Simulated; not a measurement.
# Ce2Cd8Rb2, LDA: a self-consistent calculation at fixed positions

Program: an electronic-structure code (development build), plane waves with its own PAW datasets. The cell is a known structure type with other elements put in, then strained and with its atoms displaced. It was generated, and needn't be a real material.

## Input

Lengths are in Å, energies in eV and positions fractional. Keys for the starting density, mixing and convergence are left out.

```yaml
crystal:
  lattice:
    - [4.391354, 0.075782, 0.081175]
    - [2.059616, -7.422046, 0.110764]
    - [-0.211314, 0.10175, -11.532375]
  atoms:
    - { symbol: Ce, position: [0.987842, 0.989027, 0.003585] }
    - { symbol: Ce, position: [0.961587, 0.997478, 0.475315] }
    - { symbol: Cd, position: [0.400568, 0.090491, 0.74611] }
    - { symbol: Cd, position: [0.554662, 0.884428, 0.243553] }
    - { symbol: Rb, position: [0.736973, 0.52034, 0.736328] }
    - { symbol: Rb, position: [0.257677, 0.475039, 0.232824] }
    - { symbol: Cd, position: [0.093614, 0.871164, 0.749148] }
    - { symbol: Cd, position: [0.937459, 0.143684, 0.249442] }
    - { symbol: Cd, position: [0.331435, 0.256254, 0.958666] }
    - { symbol: Cd, position: [0.618563, 0.766537, 0.447467] }
    - { symbol: Cd, position: [0.587872, 0.758982, 0.056543] }
    - { symbol: Cd, position: [0.357522, 0.251965, 0.553142] }
kpoints:
  mp_grid: { grid: [4, 3, 2], shift: [0.5, 0.5, 0.5] }
magnetization:
  spin_polarized: false
scf:
  occupations: { method: fermi_dirac }
  lower_state_search: "off"
hamiltonian:
  pseudopotentials: { kind: paw }
  xc: lda
basis:
  ecutwfc: 420
```

## Result

- Free energy: -84073.9035 eV per cell, -7006.1586 eV per atom (its zero depends on the PAW datasets)
- Energy extrapolated to zero smearing: -84073.5153 eV per cell
- Valence electrons: 202
- k-points at the start of the run: 12
- Spin: not polarised

Electrons near each atom are the smooth valence density's integral over a sphere (radii in Å: Ce 1.40, Cd 1.40, Rb 1.40). The spheres may overlap, only waves up to 11 Å⁻¹ are summed, and the values aren't ionic charges.

| Atom | Electrons |
|---|---|
| Ce 1 | 9.42 |
| Ce 2 | 9.47 |
| Cd 3 | 18.95 |
| Cd 4 | 19.05 |
| Rb 5 | 7.45 |
| Rb 6 | 7.47 |
| Cd 7 | 18.89 |
| Cd 8 | 18.85 |
| Cd 9 | 18.80 |
| Cd 10 | 18.96 |
| Cd 11 | 19.02 |
| Cd 12 | 18.84 |

Long-wave Fourier components of the smooth valence density, as its integral over the cell times exp(-iG·r), in electrons:

| h k l | d, Å | Re | Im |
|---|---|---|---|
| 0 0 1 | 11.525 | 0.84 | -3.66 |
| 0 1 0 | 7.455 | 60.8 | 1.72 |
| 0 1 -1 | 6.315 | -16.3 | 0.35 |
| 0 1 1 | 6.206 | 13.8 | 0.51 |
| 0 0 2 | 5.762 | -10.2 | -5.82 |
| 0 1 -2 | 4.602 | -19.0 | -4.78 |
| 0 1 2 | 4.518 | -21.0 | 0.60 |
| 1 0 0 | 4.250 | -30.3 | -11.8 |
| 1 1 0 | 4.168 | -35.8 | -13.6 |
| 1 0 -1 | 4.028 | -32.2 | -8.17 |
| 1 1 -1 | 3.972 | 19.1 | -2.94 |
| 1 0 1 | 3.949 | 32.3 | -3.25 |
| 1 1 1 | 3.869 | -16.5 | -4.39 |
| 0 0 3 | 3.842 | 1.33 | -6.07 |

This state isn't known to be the ground state.
